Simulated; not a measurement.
# Br2F7Cs2, r2SCAN: a self-consistent calculation at fixed positions

Program: an electronic-structure code (development build), plane waves with its own PAW datasets. The cell is a crystal's, with a point defect. It was generated, and needn't be a real material.

## Input

Lengths are in Å, energies in eV and positions fractional. Keys for the starting density, mixing and convergence are left out.

```yaml
crystal:
  lattice:
    - [-0.01535, 6.371844, 0.025062]
    - [6.320613, -0.01535, 0.026453]
    - [3.128705, 3.155578, -5.742882]
  atoms:
    - { symbol: Br, position: [0.502802, 0.004761, 0.003954] }
    - { symbol: Br, position: [0.020814, 0.495651, 0.976816] }
    - { symbol: F, position: [0.764536, 0.254202, 0.747972] }
    - { symbol: F, position: [0.267263, 0.462052, 0.78193] }
    - { symbol: F, position: [0.47985, 0.978937, 0.76746] }
    - { symbol: F, position: [0.73774, 0.543593, 0.222033] }
    - { symbol: F, position: [0.230864, 0.732421, 0.26794] }
    - { symbol: F, position: [0.036417, 0.250306, 0.216756] }
    - { symbol: F, position: [0.533157, 0.046611, 0.202235] }
    - { symbol: Cs, position: [0.99161, 0.017919, 0.980093] }
    - { symbol: Cs, position: [0.494886, 0.483541, 0.988031] }
kpoints:
  mp_grid: { grid: [3, 3, 3], shift: [0.5, 0.5, 0.0] }
magnetization:
  spin_polarized: false
scf:
  occupations: { method: fermi_dirac, width: 0.0694 }
  lower_state_search: "off"
hamiltonian:
  pseudopotentials: { kind: paw }
  xc: r2scan
basis:
  ecutwfc: 500
```

## Result

- Free energy: -22617.9067 eV per cell, -2056.1733 eV per atom (its zero depends on the PAW datasets)
- Energy extrapolated to zero smearing: -22617.8640 eV per cell
- Valence electrons: 81
- k-points at the start of the run: 14
- Spin: not polarised

Electrons near each atom are the smooth valence density's integral over a sphere (radii in Å: Br 1.40, F 0.96, Cs 1.40). The spheres may overlap, only waves up to 11 Å⁻¹ are summed, and the values aren't ionic charges.

| Atom | Electrons |
|---|---|
| Br 1 | 7.52 |
| Br 2 | 7.18 |
| F 3 | 6.72 |
| F 4 | 6.84 |
| F 5 | 6.75 |
| F 6 | 6.68 |
| F 7 | 6.66 |
| F 8 | 6.76 |
| F 9 | 6.87 |
| Cs 10 | 6.81 |
| Cs 11 | 6.83 |

Long-wave Fourier components of the smooth valence density, as its integral over the cell times exp(-iG·r), in electrons:

| h k l | d, Å | Re | Im |
|---|---|---|---|
| 0 0 1 | 5.768 | 28.7 | -4.38 |
| 1 0 0 | 5.596 | -6.28 | -1.27 |
| 0 1 0 | 5.563 | -1.04 | -8.96 |
| 1 0 1 | 5.559 | -1.08 | -5.84 |
| 0 1 1 | 5.524 | 7.61 | -3.40 |
| 1 -1 0 | 4.498 | -17.7 | 6.97 |
| 1 1 1 | 4.476 | -13.6 | 2.07 |
| 1 1 0 | 3.556 | -1.15 | -2.99 |
| 1 -1 1 | 3.548 | -5.56 | 0.60 |
| 1 -1 -1 | 3.546 | 7.01 | 3.35 |
| 1 1 2 | 3.517 | -2.45 | 8.92 |
| 1 0 -1 | 3.304 | -1.81 | 5.56 |
| 0 1 -1 | 3.297 | -6.22 | -3.68 |
| 1 0 2 | 3.281 | 10.6 | 1.54 |

This state isn't known to be the ground state.
